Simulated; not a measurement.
# HoNaCs2Cl6, PBE +U: a self-consistent calculation at fixed positions

Program: an electronic-structure code (development build), plane waves with its own PAW datasets. The cell is a known structure type with other elements put in, at an estimated volume. It was generated, and needn't be a real material.

## Input

Lengths are in Å, energies in eV and positions fractional. Keys for the starting density, mixing and convergence are left out.

```yaml
crystal:
  lattice:
    - [0.0, 5.41935022, 5.41935022]
    - [5.41935022, 0.0, 5.41935022]
    - [5.41935022, 5.41935022, 0.0]
  symmetry: { detect: false, time_reversal: true }
  atoms:
    - { symbol: Ho, position: [0.0, 0.0, 0.0], spin: 4.0 }
    - { symbol: Na, position: [0.5, 0.5, 0.5] }
    - { symbol: Cs, position: [0.25, 0.25, 0.25] }
    - { symbol: Cs, position: [0.75, 0.75, 0.75] }
    - { symbol: Cl, position: [0.751875215, 0.248124785, 0.248124785] }
    - { symbol: Cl, position: [0.248124785, 0.751875215, 0.751875215] }
    - { symbol: Cl, position: [0.248124785, 0.751875215, 0.248124785] }
    - { symbol: Cl, position: [0.751875215, 0.248124785, 0.751875215] }
    - { symbol: Cl, position: [0.248124785, 0.248124785, 0.751875215] }
    - { symbol: Cl, position: [0.751875215, 0.751875215, 0.248124785] }
kpoints:
  mp_grid: { grid: [3, 3, 3], shift: [0.0, 0.0, 0.0] }
magnetization:
  spin_polarized: true
scf:
  occupations: { method: gaussian, width: 0.0108 }
hamiltonian:
  pseudopotentials: { kind: paw }
  xc: pbe
  hubbard:
    projectors: all-electron-ortho-atomic
    sites: [{ species: Ho, l: f, u_eff: 5.22 }]
basis:
  ecutwfc: 420
```

## Result

- Free energy: -30644.9742 eV per cell, -3064.4974 eV per atom (its zero depends on the PAW datasets)
- Energy extrapolated to zero smearing: -30644.9742 eV per cell
- Valence electrons: 90
- k-points at the start of the run: 14
- Spin: collinear
- Total spin moment of the cell: about 4.0 μB

Electrons near each atom are the smooth valence density's integral over a sphere (radii in Å: Ho 1.40, Na 1.40, Cs 1.40, Cl 1.28). The spheres may overlap, only waves up to 11 Å⁻¹ are summed, and the values aren't ionic charges. The spin moments are the program's own, from other spheres that don't overlap.

| Atom | Electrons | Spin moment, μB |
|---|---|---|
| Ho 1 | 18.64 | 3.97 |
| Na 2 | 8.30 | 0.00 |
| Cs 3 | 6.68 | 0.00 |
| Cs 4 | 6.68 | 0.00 |
| Cl 5 | 6.23 | 0.00 |
| Cl 6 | 6.23 | 0.00 |
| Cl 7 | 6.23 | 0.00 |
| Cl 8 | 6.23 | 0.00 |
| Cl 9 | 6.23 | 0.00 |
| Cl 10 | 6.23 | 0.00 |

Eigenvalues of the Hubbard occupation matrices (spin up; spin down):

- Ho 1 4f: 1.00 1.00 1.00 1.00 1.00 1.00 1.00; 0.00 0.02 0.02 0.02 1.00 1.00 1.00

Long-wave Fourier components of the smooth valence density, as its integral over the cell times exp(-iG·r), in electrons:

| h k l | d, Å | Re | Im |
|---|---|---|---|
| 0 1 0 | 6.258 | 10.6 | 0.00 |
| 1 0 0 | 6.258 | 10.6 | 0.00 |
| 1 1 1 | 6.258 | 10.6 | 0.00 |
| 0 0 1 | 6.258 | 10.6 | 0.00 |
| 0 1 1 | 5.419 | 24.7 | 0.00 |
| 1 0 1 | 5.419 | 24.7 | 0.00 |
| 1 1 0 | 5.419 | 24.7 | 0.00 |
| 0 1 -1 | 3.832 | 22.0 | 0.00 |
| 1 0 -1 | 3.832 | 22.0 | 0.00 |
| 1 1 2 | 3.832 | 22.0 | 0.00 |
| 1 2 1 | 3.832 | 22.0 | 0.00 |
| 1 -1 0 | 3.832 | 22.0 | 0.00 |
| 2 1 1 | 3.832 | 22.0 | 0.00 |
| 0 1 2 | 3.268 | 7.13 | 0.00 |

This state isn't known to be the ground state. An open f shell has many self-consistent states, and a run often ends in a higher one.
